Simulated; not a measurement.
# Y2P2O8, r2SCAN: a self-consistent calculation at fixed positions

Program: an electronic-structure code (development build), plane waves with its own PAW datasets. The cell is a slab in vacuum. It was generated, and needn't be a real material.

## Input

Lengths are in Å, energies in eV and positions fractional. Keys for the starting density, mixing and convergence are left out.

```yaml
crystal:
  lattice:
    - [5.544539, 0.0, 0.0]
    - [-1.412359, -5.213782, 0.0]
    - [0.0, 0.0, 15.692642]
  atoms:
    - { symbol: "Y", position: [0.8049, 0.700191, 0.036805] }
    - { symbol: "Y", position: [0.626658, 0.85142, 0.245283] }
    - { symbol: P, position: [0.411369, 0.091847, 0.105244] }
    - { symbol: P, position: [0.018468, 0.475121, 0.177161] }
    - { symbol: O, position: [0.511126, 0.33408, 0.063641] }
    - { symbol: O, position: [0.053587, 0.455617, 0.084238] }
    - { symbol: O, position: [0.169743, 0.984605, 0.061025] }
    - { symbol: O, position: [0.862862, 0.648019, 0.180046] }
    - { symbol: O, position: [0.911207, 0.227481, 0.219492] }
    - { symbol: O, position: [0.581317, 0.913, 0.102259] }
    - { symbol: O, position: [0.259402, 0.571817, 0.224766] }
    - { symbol: O, position: [0.379186, 0.115252, 0.201779] }
kpoints:
  mp_grid: { grid: [4, 4, 1], shift: [0.5, 0.5, 0.0] }
magnetization:
  spin_polarized: false
scf:
  occupations: { method: fermi_dirac }
  lower_state_search: "off"
hamiltonian:
  pseudopotentials: { kind: paw }
  xc: r2scan
basis:
  ecutwfc: 500
```

## Result

- Free energy: -13797.4087 eV per cell, -1149.7841 eV per atom (its zero depends on the PAW datasets)
- Energy extrapolated to zero smearing: -13797.4087 eV per cell
- Valence electrons: 80
- k-points at the start of the run: 8
- Spin: not polarised

Electrons near each atom are the smooth valence density's integral over a sphere (radii in Å: Y 1.40, P 1.39, O 0.95). The spheres may overlap, only waves up to 11 Å⁻¹ are summed, and the values aren't ionic charges.

| Atom | Electrons |
|---|---|
| Y 1 | 8.95 |
| Y 2 | 8.92 |
| P 3 | 10.81 |
| P 4 | 11.35 |
| O 5 | 6.05 |
| O 6 | 6.00 |
| O 7 | 6.00 |
| O 8 | 6.14 |
| O 9 | 6.01 |
| O 10 | 6.03 |
| O 11 | 5.99 |
| O 12 | 5.92 |

Long-wave Fourier components of the smooth valence density, as its integral over the cell times exp(-iG·r), in electrons:

| h k l | d, Å | Re | Im |
|---|---|---|---|
| 0 0 1 | 15.693 | 44.0 | -54.4 |
| 0 0 2 | 7.846 | -9.33 | -43.4 |
| 1 0 0 | 5.352 | -0.79 | 4.86 |
| 0 0 3 | 5.231 | -12.2 | -6.14 |
| 0 1 0 | 5.214 | 0.49 | 6.02 |
| 1 0 1 | 5.065 | 3.29 | 3.82 |
| 1 0 -1 | 5.065 | -1.56 | 1.23 |
| 0 1 1 | 4.948 | 2.62 | 2.16 |
| 0 1 -1 | 4.948 | -3.66 | 3.72 |
| 1 0 2 | 4.421 | 1.81 | -0.25 |
| 1 0 -2 | 4.421 | 1.00 | 0.97 |
| 1 -1 0 | 4.345 | -3.09 | -1.73 |
| 0 1 2 | 4.343 | -0.40 | 0.66 |
| 0 1 -2 | 4.343 | -1.14 | -0.04 |

This state isn't known to be the ground state.
